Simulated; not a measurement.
# Cs2FeCl6C, a composed functional: a self-consistent calculation at fixed positions

Program: an electronic-structure code (development build), plane waves with its own PAW datasets. The cell is a known structure type with other elements put in, then strained and with its atoms displaced. It was generated, and needn't be a real material.

## Input

Lengths are in Å, energies in eV and positions fractional. Keys for the starting density, mixing and convergence are left out.

```yaml
crystal:
  lattice:
    - [0.008459, 5.264038, 5.297017]
    - [5.287815, 0.022876, 5.2826]
    - [5.266545, 5.22835, 0.044147]
  atoms:
    - { symbol: Cs, position: [0.743073, 0.763662, 0.751963] }
    - { symbol: Cs, position: [0.242375, 0.254541, 0.255111] }
    - { symbol: Fe, position: [0.006475, 0.997032, 0.008065] }
    - { symbol: Cl, position: [0.766639, 0.766919, 0.231642] }
    - { symbol: Cl, position: [0.2376, 0.234295, 0.769917] }
    - { symbol: Cl, position: [0.229805, 0.765378, 0.769773] }
    - { symbol: Cl, position: [0.761554, 0.232566, 0.23137] }
    - { symbol: Cl, position: [0.775778, 0.228638, 0.759356] }
    - { symbol: Cl, position: [0.242919, 0.765694, 0.224587] }
    - { symbol: C, position: [0.50123, 0.503829, 0.504485] }
kpoints:
  mp_grid: { grid: [3, 3, 3], shift: [0.0, 0.0, 0.5] }
magnetization:
  spin_polarized: false
scf:
  occupations: { method: fermi_dirac }
  lower_state_search: "off"
hamiltonian:
  pseudopotentials: { kind: paw }
  xc:
    exchange: { pbe: { weight: 1.0, kappa: 0.757, mu: 0.2687 } }
    correlation: pbesol
basis:
  ecutwfc: 420
```

## Result

- Free energy: -22763.4518 eV per cell, -2276.3452 eV per atom (its zero depends on the PAW datasets)
- Energy extrapolated to zero smearing: -22763.2378 eV per cell
- Valence electrons: 80
- k-points at the start of the run: 14
- Spin: not polarised

Electrons near each atom are the smooth valence density's integral over a sphere (radii in Å: Cs 1.40, Fe 1.40, Cl 1.28, C 1.06). The spheres may overlap, only waves up to 11 Å⁻¹ are summed, and the values aren't ionic charges.

| Atom | Electrons |
|---|---|
| Cs 1 | 6.67 |
| Cs 2 | 6.67 |
| Fe 3 | 15.24 |
| Cl 4 | 6.12 |
| Cl 5 | 6.12 |
| Cl 6 | 6.12 |
| Cl 7 | 6.13 |
| Cl 8 | 6.12 |
| Cl 9 | 6.14 |
| C 10 | 2.78 |

Long-wave Fourier components of the smooth valence density, as its integral over the cell times exp(-iG·r), in electrons:

| h k l | d, Å | Re | Im |
|---|---|---|---|
| 1 1 1 | 6.101 | 14.3 | -0.79 |
| 1 0 0 | 6.088 | 14.6 | -0.60 |
| 0 1 0 | 6.065 | 15.3 | 0.34 |
| 0 0 1 | 6.033 | 15.1 | -0.56 |
| 0 1 1 | 5.273 | 16.6 | 0.98 |
| 1 1 0 | 5.267 | 16.5 | -0.16 |
| 1 0 1 | 5.234 | 16.5 | -1.52 |
| 1 2 1 | 3.737 | 14.8 | -1.52 |
| 2 1 1 | 3.734 | 14.7 | -0.23 |
| 1 -1 0 | 3.720 | 14.8 | 0.58 |
| 1 0 -1 | 3.716 | 14.8 | -0.41 |
| 1 1 2 | 3.710 | 14.8 | -3.25 |
| 0 1 -1 | 3.692 | 14.8 | 0.95 |
| 2 2 1 | 3.189 | 9.38 | -0.81 |

This state isn't known to be the ground state.
